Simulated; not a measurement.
# Ce2N2, r2SCAN +U: a self-consistent calculation at fixed positions

Program: an electronic-structure code (development build), plane waves with its own PAW datasets. The cell is a known structure type with other elements put in, at an estimated volume. It was generated, and needn't be a real material.

## Input

Lengths are in Å, energies in eV and positions fractional. Keys for the starting density, mixing and convergence are left out.

```yaml
crystal:
  lattice:
    - [2.51061649, 2.51061649, 0.0]
    - [-2.51061649, 2.51061649, 0.0]
    - [0.0, 0.0, 5.02123299]
  atoms:
    - { symbol: Ce, position: [0.0, 0.0, 0.0], spin: 1.0 }
    - { symbol: Ce, position: [0.5, 0.5, 0.5], spin: -1.0 }
    - { symbol: "N", position: [0.0, 0.0, 0.5] }
    - { symbol: "N", position: [0.5, 0.5, 0.0] }
kpoints:
  mp_grid: { grid: [5, 5, 4], shift: [0.5, 0.5, 0.5] }
magnetization:
  spin_polarized: true
scf:
  occupations: { method: fermi_dirac, width: 0.0116 }
hamiltonian:
  pseudopotentials: { kind: paw }
  xc: r2scan
  hubbard:
    projectors: all-electron-ortho-atomic
    sites: [{ species: Ce, l: f, u_eff: 5.8 }]
basis:
  ecutwfc: 500
```

## Result

- Free energy: -13953.6325 eV per cell, -3488.4081 eV per atom (its zero depends on the PAW datasets)
- Energy extrapolated to zero smearing: -13953.6325 eV per cell
- Valence electrons: 34
- k-points at the start of the run: 12
- Spin: collinear
- Total spin moment of the cell: about 0.0 μB

Electrons near each atom are the smooth valence density's integral over a sphere (radii in Å: Ce 1.40, N 1.02). The spheres may overlap, only waves up to 11 Å⁻¹ are summed, and the values aren't ionic charges. The spin moments are the program's own, from other spheres that don't overlap.

| Atom | Electrons | Spin moment, μB |
|---|---|---|
| Ce 1 | 9.50 | 0.93 |
| Ce 2 | 9.50 | -0.93 |
| N 3 | 4.91 | 0.01 |
| N 4 | 4.91 | -0.01 |

Long-wave Fourier components of the smooth valence density, as its integral over the cell times exp(-iG·r), in electrons:

| h k l | d, Å | Re | Im |
|---|---|---|---|
| 0 1 1 | 2.899 | 1.83 | 0.00 |
| 0 1 -1 | 2.899 | 1.83 | 0.00 |
| 1 0 1 | 2.899 | 1.83 | 0.00 |
| 1 0 -1 | 2.899 | 1.83 | 0.00 |
| 0 0 2 | 2.511 | 12.5 | 0.00 |
| 1 1 0 | 2.511 | 12.5 | 0.00 |
| 1 -1 0 | 2.511 | 12.5 | 0.00 |
| 1 1 2 | 1.775 | 4.63 | 0.00 |
| 1 1 -2 | 1.775 | 4.63 | 0.00 |
| 1 -1 2 | 1.775 | 4.63 | 0.00 |
| 1 -1 -2 | 1.775 | 4.63 | 0.00 |
| 0 2 0 | 1.775 | 4.64 | 0.00 |
| 2 0 0 | 1.775 | 4.64 | 0.00 |
| 0 1 3 | 1.514 | -2.26 | 0.00 |

This state isn't known to be the ground state. An open f shell has many self-consistent states, and a run often ends in a higher one.
